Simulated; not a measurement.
# Cs2Pr2Se4, r2SCAN: a self-consistent calculation at fixed positions

Program: an electronic-structure code (development build), plane waves with its own PAW datasets. The cell is a known structure type with other elements put in, at an estimated volume. It was generated, and needn't be a real material.

## Input

Lengths are in Å, energies in eV and positions fractional. Keys for the starting density, mixing and convergence are left out.

```yaml
crystal:
  lattice:
    - [2.08821, 3.616882, 0.0]
    - [-2.08821, 3.616882, 0.0]
    - [0.0, 0.0, 16.597493]
  atoms:
    - { symbol: Cs, position: [0.3333, 0.3334, 0.25] }
    - { symbol: Cs, position: [0.6666, 0.6667, 0.75] }
    - { symbol: Pr, position: [0.0, 0.0, 0.0] }
    - { symbol: Pr, position: [0.0, 0.0, 0.5] }
    - { symbol: Se, position: [0.3333, 0.3334, 0.59251] }
    - { symbol: Se, position: [0.6666, 0.6667, 0.09251] }
    - { symbol: Se, position: [0.3333, 0.3334, 0.90749] }
    - { symbol: Se, position: [0.6667, 0.6667, 0.40749] }
kpoints:
  mp_grid: { grid: [5, 5, 1], shift: [0.0, 0.0, 0.5] }
magnetization:
  spin_polarized: false
scf:
  occupations: { method: fermi_dirac }
  lower_state_search: standard
hamiltonian:
  pseudopotentials: { kind: paw }
  xc: r2scan
basis:
  ecutwfc: 500
```

## Result

- Free energy: -47194.4766 eV per cell, -5899.3096 eV per atom (its zero depends on the PAW datasets)
- Energy extrapolated to zero smearing: -47194.1529 eV per cell
- Valence electrons: 108
- k-points at the start of the run: 13
- Spin: not polarised

Electrons near each atom are the smooth valence density's integral over a sphere (radii in Å: Cs 1.40, Pr 1.40, Se 1.40). The spheres may overlap, only waves up to 11 Å⁻¹ are summed, and the values aren't ionic charges.

| Atom | Electrons |
|---|---|
| Cs 1 | 6.70 |
| Cs 2 | 6.70 |
| Pr 3 | 10.44 |
| Pr 4 | 10.44 |
| Se 5 | 15.21 |
| Se 6 | 15.21 |
| Se 7 | 15.21 |
| Se 8 | 15.21 |

Long-wave Fourier components of the smooth valence density, as the integral over the cell of the density times exp(-iG·r), in electrons:

| h k l | d, Å | Re | Im |
|---|---|---|---|
| 0 0 2 | 8.299 | 31.8 | 0.00 |
| 0 0 4 | 4.149 | -10.2 | 0.00 |
| 0 1 0 | 3.617 | -14.7 | 0.01 |
| 1 0 0 | 3.617 | -14.7 | -0.01 |
| 1 1 0 | 3.617 | -14.7 | 0.00 |
| 0 1 1 | 3.534 | 16.1 | -0.01 |
| 0 1 -1 | 3.534 | -16.1 | 0.01 |
| 1 0 1 | 3.534 | 16.1 | 0.00 |
| 1 0 -1 | 3.534 | -16.1 | 0.00 |
| 1 1 1 | 3.534 | -16.1 | 0.00 |
| 1 1 -1 | 3.534 | 16.1 | -0.01 |
| 0 1 2 | 3.316 | 7.11 | 0.00 |
| 0 1 -2 | 3.316 | 7.11 | 0.00 |
| 1 0 2 | 3.316 | 7.11 | 0.01 |

This state isn't known to be the ground state. Spin polarisation was switched off, and a magnetic state may lie much lower.
